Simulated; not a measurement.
# La2Ge2O6, a composed functional: a self-consistent calculation at fixed positions

Program: an electronic-structure code (development build), plane waves with its own PAW datasets. The cell is a known structure type with other elements put in, then strained and with its atoms displaced. It was generated, and needn't be a real material.

## Input

Lengths are in Å, energies in eV and positions fractional. Keys for the starting density, mixing and convergence are left out.

```yaml
crystal:
  lattice:
    - [2.656188, 1.422078, 4.338283]
    - [-2.708562, 1.403992, 4.376759]
    - [-0.04185, -3.292241, 4.522375]
  atoms:
    - { symbol: La, position: [0.197467, 0.28441, 0.260689] }
    - { symbol: La, position: [0.757005, 0.719306, 0.745558] }
    - { symbol: Ge, position: [0.982955, 0.019421, 0.979021] }
    - { symbol: Ge, position: [0.46437, 0.580495, 0.472538] }
    - { symbol: O, position: [0.754444, 0.747349, 0.2671] }
    - { symbol: O, position: [0.229991, 0.804394, 0.683351] }
    - { symbol: O, position: [0.750493, 0.283309, 0.794201] }
    - { symbol: O, position: [0.210864, 0.289635, 0.766388] }
    - { symbol: O, position: [0.750229, 0.289657, 0.22347] }
    - { symbol: O, position: [0.252393, 0.71276, 0.249879] }
kpoints:
  mp_grid: { grid: [3, 3, 2], shift: [0, 0, 0] }
magnetization:
  spin_polarized: false
scf:
  occupations: { method: fermi_dirac, width: 0.0504 }
hamiltonian:
  pseudopotentials: { kind: paw }
  xc:
    exchange: pbe
    correlation: pbe
    exx: { coeff: 0.173, omega: 0.196 }
basis:
  ecutwfc: 420
```

## Result

The hybrid ran on the mesh above. Its free energy and density were then corrected to a 4×4×4 mesh, by adding the change that a PBE run showed between the two meshes.

- Free energy: -24503.6182 eV per cell, -2450.3618 eV per atom (its zero depends on the PAW datasets)
- Valence electrons: 86
- k-points at the start of the run: 10
- Spin: not polarised

Electrons near each atom are the smooth valence density's integral over a sphere (radii in Å: La 1.40, Ge 1.40, O 0.95). The spheres may overlap, only waves up to 11 Å⁻¹ are summed, and the values aren't ionic charges.

| Atom | Electrons |
|---|---|
| La 1 | 8.28 |
| La 2 | 8.36 |
| Ge 3 | 15.05 |
| Ge 4 | 15.27 |
| O 5 | 5.93 |
| O 6 | 5.93 |
| O 7 | 5.98 |
| O 8 | 5.82 |
| O 9 | 5.77 |
| O 10 | 5.88 |

Long-wave Fourier components of the smooth valence density, as its integral over the cell times exp(-iG·r), in electrons:

| h k l | d, Å | Re | Im |
|---|---|---|---|
| 0 0 1 | 4.527 | -0.41 | -1.02 |
| 1 1 1 | 4.404 | 3.07 | 1.92 |
| 0 1 0 | 4.353 | -4.65 | 3.98 |
| 1 0 0 | 4.340 | 4.68 | -0.72 |
| 0 1 1 | 3.901 | 19.1 | -6.47 |
| 1 0 1 | 3.841 | 18.7 | 10.2 |
| 1 1 0 | 3.707 | 19.6 | -6.76 |
| 1 1 2 | 2.796 | 18.4 | 0.78 |
| 1 0 -1 | 2.711 | 16.4 | 2.51 |
| 0 1 -1 | 2.697 | 12.5 | -13.6 |
| 1 -1 0 | 2.682 | 13.3 | 7.89 |
| 1 2 1 | 2.664 | 13.2 | -1.56 |
| 2 1 1 | 2.639 | 15.7 | 6.65 |
| 0 1 2 | 2.382 | 7.43 | 1.67 |

This state isn't known to be the ground state.
